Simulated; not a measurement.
# ZnHgMn4O8, r2SCAN: a self-consistent calculation at fixed positions

Program: an electronic-structure code (development build), plane waves with its own PAW datasets. The cell is a crystal's, with a point defect. It was generated, and needn't be a real material.

## Input

Lengths are in Å, energies in eV and positions fractional. Keys for the starting density, mixing and convergence are left out.

```yaml
crystal:
  lattice:
    - [-0.018928, 5.902834, 0.119351]
    - [5.939186, -0.018928, 0.006838]
    - [2.95461, 2.84563, -4.503298]
  atoms:
    - { symbol: Zn, position: [0.010437, 0.016358, 4.8e-05] }
    - { symbol: Hg, position: [0.78233, 0.285815, 0.457645] }
    - { symbol: Mn, position: [0.869581, 0.625234, 0.750159] }
    - { symbol: Mn, position: [0.342216, 0.630266, 0.259021] }
    - { symbol: Mn, position: [0.366983, 0.617185, 0.761165] }
    - { symbol: Mn, position: [0.376347, 0.129469, 0.252441] }
    - { symbol: O, position: [0.619588, 0.378932, 0.233453] }
    - { symbol: O, position: [0.157002, 0.4114, 0.725204] }
    - { symbol: O, position: [0.176725, 0.375247, 0.217722] }
    - { symbol: O, position: [0.114074, 0.873328, 0.726656] }
    - { symbol: O, position: [0.1286, 0.855853, 0.273358] }
    - { symbol: O, position: [0.609205, 0.382427, 0.754689] }
    - { symbol: O, position: [0.595632, 0.862104, 0.24321] }
    - { symbol: O, position: [0.600887, 0.842871, 0.765532] }
kpoints:
  mp_grid: { grid: [4, 4, 4], shift: [0.5, 0.5, 0.0] }
magnetization:
  spin_polarized: false
scf:
  occupations: { method: fermi_dirac, width: 0.0482 }
  lower_state_search: "off"
hamiltonian:
  pseudopotentials: { kind: paw }
  xc: r2scan
basis:
  ecutwfc: 500
```

## Result

- Free energy: -37309.7555 eV per cell, -2664.9825 eV per atom (its zero depends on the PAW datasets)
- Energy extrapolated to zero smearing: -37309.6477 eV per cell
- Valence electrons: 140
- k-points at the start of the run: 32
- Spin: not polarised

Electrons near each atom are the smooth valence density's integral over a sphere (radii in Å: Zn 1.40, Hg 1.40, Mn 1.40, O 0.95). The spheres may overlap, only waves up to 11 Å⁻¹ are summed, and the values aren't ionic charges.

| Atom | Electrons |
|---|---|
| Zn 1 | 11.52 |
| Hg 2 | 19.16 |
| Mn 3 | 14.61 |
| Mn 4 | 14.96 |
| Mn 5 | 14.94 |
| Mn 6 | 14.84 |
| O 7 | 5.76 |
| O 8 | 5.70 |
| O 9 | 5.79 |
| O 10 | 5.64 |
| O 11 | 5.73 |
| O 12 | 5.70 |
| O 13 | 5.63 |
| O 14 | 5.65 |

Long-wave Fourier components of the smooth valence density, as its integral over the cell times exp(-iG·r), in electrons:

| h k l | d, Å | Re | Im |
|---|---|---|---|
| 1 0 0 | 5.050 | -6.26 | -7.66 |
| 0 1 0 | 4.984 | -14.6 | 3.28 |
| 0 1 1 | 4.972 | -10.5 | -5.20 |
| 1 0 1 | 4.864 | -11.0 | 1.81 |
| 0 0 1 | 4.564 | -5.30 | -4.09 |
| 1 -1 0 | 4.199 | -6.01 | -0.54 |
| 1 1 1 | 4.172 | -5.55 | 0.91 |
| 1 -1 -1 | 3.133 | 22.2 | -4.09 |
| 1 1 0 | 3.128 | 21.0 | -2.18 |
| 1 -1 1 | 3.048 | 20.5 | 8.78 |
| 1 1 2 | 3.033 | 20.9 | -0.32 |
| 0 2 1 | 2.970 | 20.7 | 0.53 |
| 2 0 1 | 2.950 | 20.3 | 1.42 |
| 1 0 -1 | 2.751 | 16.2 | -22.5 |

This state isn't known to be the ground state.
